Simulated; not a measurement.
# Dy2As2, r2SCAN: a self-consistent calculation at fixed positions

Program: an electronic-structure code (development build), plane waves with its own PAW datasets. The cell matches entry 9008623 of the Crystallography Open Database, at 0.991 times its volume per atom.

## Input

Lengths are in Å, energies in eV and positions fractional. Keys for the starting density, mixing and convergence are left out.

```yaml
crystal:
  lattice:
    - [2.88106809, 2.88106809, 5.76213619]
    - [-2.88106809, 2.88106809, 0.0]
    - [2.88106809, 2.88106809, 0.0]
  atoms:
    - { symbol: Dy, position: [0.0, 0.0, 0.0], spin: 5.0 }
    - { symbol: Dy, position: [0.5, 0.5, 0.0], spin: 5.0 }
    - { symbol: As, position: [0.0, 0.5, 0.5] }
    - { symbol: As, position: [0.5, 0.0, 0.5] }
kpoints:
  mp_grid: { grid: [3, 5, 5], shift: [0.0, 0.0, 0.0] }
magnetization:
  spin_polarized: true
scf:
  occupations: { method: fermi_dirac }
hamiltonian:
  pseudopotentials: { kind: paw }
  xc: r2scan
basis:
  ecutwfc: 500
```

## Result

- Free energy: -30972.4138 eV per cell, -7743.1035 eV per atom (its zero depends on the PAW datasets)
- Energy extrapolated to zero smearing: -30972.3904 eV per cell
- Valence electrons: 70
- k-points at the start of the run: 38 (the crystal's symmetry wasn't imposed)
- Spin: collinear
- Total spin moment of the cell: about 9.9 μB

Electrons near each atom are the smooth valence density's integral over a sphere (radii in Å: Dy 1.40, As 1.40). The spheres may overlap, only waves up to 11 Å⁻¹ are summed, and the values aren't ionic charges. The spin moments are the program's own, from other spheres that don't overlap.

| Atom | Electrons | Spin moment, μB |
|---|---|---|
| Dy 1 | 17.72 | 4.92 |
| Dy 2 | 17.72 | 4.92 |
| As 3 | 14.33 | -0.03 |
| As 4 | 14.33 | -0.03 |

Long-wave Fourier components of the smooth valence density, as its integral over the cell times exp(-iG·r), in electrons:

| h k l | d, Å | Re | Im |
|---|---|---|---|
| 0 0 1 | 3.327 | 5.12 | 0.00 |
| 1 1 0 | 3.327 | 5.11 | 0.00 |
| 1 -1 0 | 3.327 | 5.12 | 0.00 |
| 2 0 1 | 3.327 | 5.11 | 0.00 |
| 2 0 0 | 2.881 | 44.0 | 0.00 |
| 1 1 1 | 2.881 | 44.0 | 0.00 |
| 1 -1 1 | 2.881 | 44.0 | 0.00 |
| 1 0 -1 | 2.352 | -0.03 | 0.00 |
| 2 -1 0 | 2.352 | 0.03 | 0.00 |
| 1 1 -1 | 2.037 | 32.0 | 0.00 |
| 1 -1 -1 | 2.037 | 32.0 | 0.00 |
| 3 1 1 | 2.037 | 32.0 | 0.00 |
| 3 -1 1 | 2.037 | 32.0 | 0.00 |
| 0 2 0 | 2.037 | 32.0 | 0.00 |

This state isn't known to be the ground state. An open f shell has many self-consistent states, and a run often ends in a higher one.
